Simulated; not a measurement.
# Cd2Cl2, revPBE: a self-consistent calculation at fixed positions

Program: an electronic-structure code (development build), plane waves with its own PAW datasets. The cell is a known structure type with other elements put in, at an estimated volume. It was generated, and needn't be a real material.

## Input

Lengths are in Å, energies in eV and positions fractional. Keys for the starting density, mixing and convergence are left out.

```yaml
crystal:
  lattice:
    - [2.140357, 3.707207, 0.0]
    - [-2.140357, 3.707207, 0.0]
    - [0.0, 0.0, 6.986173]
  atoms:
    - { symbol: Cd, position: [0.66667, 0.66666, 0.0] }
    - { symbol: Cd, position: [0.33334, 0.33333, 0.5] }
    - { symbol: Cl, position: [0.66667, 0.66666, 0.375] }
    - { symbol: Cl, position: [0.33334, 0.33333, 0.875] }
kpoints:
  mp_grid: { grid: [5, 5, 3], shift: [0.0, 0.0, 0.0] }
magnetization:
  spin_polarized: false
scf:
  occupations: { method: fermi_dirac, width: 0.0104 }
  lower_state_search: "off"
hamiltonian:
  pseudopotentials: { kind: paw }
  xc: revpbe
basis:
  ecutwfc: 420
```

## Result

- Free energy: -18685.8334 eV per cell, -4671.4583 eV per atom (its zero depends on the PAW datasets)
- Energy extrapolated to zero smearing: -18685.8328 eV per cell
- Valence electrons: 54
- k-points at the start of the run: 10
- Spin: not polarised

Electrons near each atom are the smooth valence density's integral over a sphere (radii in Å: Cd 1.40, Cl 1.28). The spheres may overlap, only waves up to 11 Å⁻¹ are summed, and the values aren't ionic charges.

| Atom | Electrons |
|---|---|
| Cd 1 | 18.67 |
| Cd 2 | 18.67 |
| Cl 3 | 6.25 |
| Cl 4 | 6.25 |

Long-wave Fourier components of the smooth valence density, as its integral over the cell times exp(-iG·r), in electrons:

| h k l | d, Å | Re | Im |
|---|---|---|---|
| 1 1 0 | 3.707 | -19.6 | 0.00 |
| 0 1 0 | 3.707 | -19.6 | 0.00 |
| 1 0 0 | 3.707 | -19.6 | 0.00 |
| 0 0 2 | 3.493 | 29.4 | 8.42 |
| 1 1 1 | 3.275 | -4.79 | -19.8 |
| 1 1 -1 | 3.275 | 4.79 | -19.8 |
| 0 1 1 | 3.275 | 4.79 | 19.8 |
| 0 1 -1 | 3.275 | -4.79 | 19.8 |
| 1 0 1 | 3.275 | 4.79 | 19.8 |
| 1 0 -1 | 3.275 | -4.79 | 19.8 |
| 1 1 2 | 2.542 | -11.9 | -2.64 |
| 1 1 -2 | 2.542 | -11.9 | 2.64 |
| 0 1 2 | 2.542 | -11.9 | -2.64 |
| 0 1 -2 | 2.542 | -11.9 | 2.64 |

This state isn't known to be the ground state.
